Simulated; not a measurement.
# Ba2Sb4, a composed functional: a self-consistent calculation at fixed positions

Program: an electronic-structure code (development build), plane waves with its own PAW datasets. The cell is a slab in vacuum. It was generated, and needn't be a real material.

## Input

Lengths are in Å, energies in eV and positions fractional. Keys for the starting density, mixing and convergence are left out.

```yaml
crystal:
  lattice:
    - [9.820557, 0.0, 0.0]
    - [-0.742783, -9.337619, 0.0]
    - [0.0, 0.0, 13.099493]
  atoms:
    - { symbol: Ba, position: [0.675142, 0.30069, 0.114885] }
    - { symbol: Ba, position: [0.879617, 0.751684, 0.131135] }
    - { symbol: Sb, position: [0.142322, 0.044361, 0.156491] }
    - { symbol: Sb, position: [0.427409, 0.997986, 0.141364] }
    - { symbol: Sb, position: [0.18698, 0.615656, 0.107946] }
    - { symbol: Sb, position: [0.346346, 0.42438, 0.150631] }
kpoints:
  mp_grid: { grid: [2, 2, 1], shift: [0.5, 0.0, 0.0] }
magnetization:
  spin_polarized: false
scf:
  occupations: { method: fermi_dirac }
  lower_state_search: "off"
hamiltonian:
  pseudopotentials: { kind: paw }
  xc:
    exchange: { pbe: { weight: 1.0, kappa: 1.041, mu: 0.1423 } }
    correlation: lda
basis:
  ecutwfc: 420
```

## Result

- Free energy: -37776.0301 eV per cell, -6296.0050 eV per atom (its zero depends on the PAW datasets)
- Energy extrapolated to zero smearing: -37775.8374 eV per cell
- Valence electrons: 80
- k-points at the start of the run: 2
- Spin: not polarised

Electrons near each atom are the smooth valence density's integral over a sphere (radii in Å: Ba 1.40, Sb 1.40). The spheres may overlap, only waves up to 11 Å⁻¹ are summed, and the values aren't ionic charges.

| Atom | Electrons |
|---|---|
| Ba 1 | 7.31 |
| Ba 2 | 7.32 |
| Sb 3 | 12.96 |
| Sb 4 | 12.97 |
| Sb 5 | 13.11 |
| Sb 6 | 13.08 |

Long-wave Fourier components of the smooth valence density, as the integral over the cell of the density times exp(-iG·r), in electrons:

| h k l | d, Å | Re | Im |
|---|---|---|---|
| 0 0 1 | 13.100 | 50.2 | -57.2 |
| 1 0 0 | 9.790 | -4.19 | -29.0 |
| 0 1 0 | 9.338 | 2.06 | -0.33 |
| 1 0 1 | 7.842 | -24.3 | -13.6 |
| 1 0 -1 | 7.842 | 19.8 | -20.8 |
| 0 1 1 | 7.604 | -2.52 | -2.47 |
| 0 1 -1 | 7.604 | 0.53 | 4.90 |
| 1 -1 0 | 7.042 | -1.56 | -12.4 |
| 0 0 2 | 6.550 | -8.76 | -65.6 |
| 1 1 0 | 6.504 | 1.53 | 13.8 |
| 1 -1 1 | 6.202 | -13.8 | -9.15 |
| 1 -1 -1 | 6.202 | 5.03 | -5.23 |
| 1 1 1 | 5.826 | 9.62 | 10.5 |
| 1 1 -1 | 5.826 | -6.36 | 11.1 |

This state isn't known to be the ground state.
